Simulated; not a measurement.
# NaF11Zr2O, r2SCAN: a self-consistent calculation at fixed positions

Program: an electronic-structure code (development build), plane waves with its own PAW datasets. The cell is a crystal's, with a point defect. It was generated, and needn't be a real material.

## Input

Lengths are in Å, energies in eV and positions fractional. Keys for the starting density, mixing and convergence are left out.

```yaml
crystal:
  lattice:
    - [5.49548, -1.994217, 4.707334]
    - [-0.849112, 5.498584, -0.001691]
    - [-2.240882, -1.898409, 4.928581]
  atoms:
    - { symbol: Na, position: [0.003558, 0.99486, 0.00995] }
    - { symbol: F, position: [0.330026, 0.694497, 0.225731] }
    - { symbol: F, position: [0.653918, 0.272857, 0.73967] }
    - { symbol: F, position: [0.495067, 0.481359, 0.496141] }
    - { symbol: F, position: [0.701562, 0.189403, 0.250994] }
    - { symbol: F, position: [0.290806, 0.79543, 0.804484] }
    - { symbol: Zr, position: [0.223776, 0.499371, 0.517121] }
    - { symbol: F, position: [0.779893, 0.483197, 0.505557] }
    - { symbol: O, position: [0.508152, 0.001558, 0.98658] }
    - { symbol: F, position: [0.009862, 0.338308, 0.402826] }
    - { symbol: F, position: [0.023138, 0.662617, 0.668041] }
    - { symbol: F, position: [0.284162, 0.207652, 0.204782] }
    - { symbol: Zr, position: [0.68891, 0.802109, 0.837074] }
    - { symbol: F, position: [0.117186, 0.258621, 0.746036] }
    - { symbol: F, position: [0.866339, 0.721983, 0.285201] }
kpoints:
  mp_grid: { grid: [3, 4, 4], shift: [0.0, 0.5, 0.5] }
magnetization:
  spin_polarized: false
scf:
  occupations: { method: fermi_dirac, width: 0.0168 }
  lower_state_search: "off"
hamiltonian:
  pseudopotentials: { kind: paw }
  xc: r2scan
basis:
  ecutwfc: 500
```

## Result

- Free energy: -19347.6972 eV per cell, -1289.8465 eV per atom (its zero depends on the PAW datasets)
- Energy extrapolated to zero smearing: -19347.6907 eV per cell
- Valence electrons: 116
- k-points at the start of the run: 24
- Spin: not polarised

Electrons near each atom are the smooth valence density's integral over a sphere (radii in Å: Na 1.40, F 0.96, Zr 1.40, O 0.95). The spheres may overlap, only waves up to 11 Å⁻¹ are summed, and the values aren't ionic charges.

| Atom | Electrons |
|---|---|
| Na 1 | 8.44 |
| F 2 | 6.73 |
| F 3 | 6.49 |
| F 4 | 6.72 |
| F 5 | 6.49 |
| F 6 | 6.67 |
| Zr 7 | 11.41 |
| F 8 | 6.50 |
| O 9 | 5.39 |
| F 10 | 6.87 |
| F 11 | 6.82 |
| F 12 | 6.66 |
| Zr 13 | 9.66 |
| F 14 | 6.81 |
| F 15 | 6.56 |

Long-wave Fourier components of the smooth valence density, as its integral over the cell times exp(-iG·r), in electrons:

| h k l | d, Å | Re | Im |
|---|---|---|---|
| 1 0 0 | 6.703 | 5.68 | -2.64 |
| 0 0 1 | 5.324 | -9.74 | 3.66 |
| 0 1 0 | 5.092 | -11.2 | 0.27 |
| 1 0 1 | 4.853 | -7.09 | 1.58 |
| 1 -1 0 | 4.851 | -3.37 | 5.49 |
| 1 -1 1 | 4.435 | 4.06 | -3.39 |
| 0 1 -1 | 4.016 | 44.9 | 7.43 |
| 1 0 -1 | 3.711 | -4.48 | -0.63 |
| 1 1 0 | 3.554 | -0.45 | 3.51 |
| 2 -1 1 | 3.446 | -4.47 | -3.64 |
| 0 1 1 | 3.416 | 29.7 | 6.33 |
| 2 0 0 | 3.351 | -7.44 | -5.92 |
| 2 -1 0 | 3.316 | 25.9 | -0.99 |
| 2 0 1 | 3.259 | 26.2 | 3.46 |

This state isn't known to be the ground state.
